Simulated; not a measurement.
# K2Au2S2, PBE: a self-consistent calculation at fixed positions

Program: an electronic-structure code (development build), plane waves with its own PAW datasets. The cell matches entry 1510204 of the Crystallography Open Database, at 1.046 times its volume per atom.

## Input

Lengths are in Å, energies in eV and positions fractional. Keys for the starting density, mixing and convergence are left out.

```yaml
crystal:
  lattice:
    - [3.19957, 3.984236, 0.0]
    - [3.19957, -3.984236, 0.0]
    - [0.0, 0.0, -6.618401]
  atoms:
    - { symbol: K, position: [0.373, 0.627, 0.75] }
    - { symbol: K, position: [0.627, 0.373, 0.25] }
    - { symbol: Au, position: [0.0, 0.0, 0.0] }
    - { symbol: Au, position: [0.0, 0.0, 0.5] }
    - { symbol: S, position: [0.792, 0.208, 0.75] }
    - { symbol: S, position: [0.208, 0.792, 0.25] }
kpoints:
  mp_grid: { grid: [4, 4, 3], shift: [0.5, 0.5, 0.5] }
magnetization:
  spin_polarized: false
scf:
  occupations: { method: fermi_dirac, width: 0.0123 }
  lower_state_search: "off"
hamiltonian:
  pseudopotentials: { kind: paw }
  xc: pbe
basis:
  ecutwfc: 420
```

## Result

- Free energy: -31182.9871 eV per cell, -5197.1645 eV per atom (its zero depends on the PAW datasets)
- Energy extrapolated to zero smearing: -31182.9871 eV per cell
- Valence electrons: 68
- k-points at the start of the run: 12
- Spin: not polarised

Electrons near each atom are the smooth valence density's integral over a sphere (radii in Å: K 1.40, Au 1.40, S 1.32). The spheres may overlap, only waves up to 11 Å⁻¹ are summed, and the values aren't ionic charges.

| Atom | Electrons |
|---|---|
| K 1 | 7.83 |
| K 2 | 7.83 |
| Au 3 | 17.92 |
| Au 4 | 17.92 |
| S 5 | 5.42 |
| S 6 | 5.42 |

Long-wave Fourier components of the smooth valence density, as its integral over the cell times exp(-iG·r), in electrons:

| h k l | d, Å | Re | Im |
|---|---|---|---|
| 0 1 0 | 4.989 | 24.3 | 0.00 |
| 1 0 0 | 4.989 | 24.3 | 0.00 |
| 1 -1 0 | 3.984 | 21.5 | 0.00 |
| 0 1 1 | 3.984 | -1.52 | 0.00 |
| 0 1 -1 | 3.984 | 1.52 | 0.00 |
| 1 0 1 | 3.984 | 1.52 | 0.00 |
| 1 0 -1 | 3.984 | -1.52 | 0.00 |
| 1 -1 1 | 3.413 | -14.3 | 0.00 |
| 1 -1 -1 | 3.413 | 14.3 | 0.00 |
| 0 0 2 | 3.309 | 8.09 | 0.00 |
| 1 1 0 | 3.200 | 40.8 | 0.00 |
| 0 1 2 | 2.758 | 27.1 | 0.00 |
| 0 1 -2 | 2.758 | 27.1 | 0.00 |
| 1 0 2 | 2.758 | 27.1 | 0.00 |

This state isn't known to be the ground state.
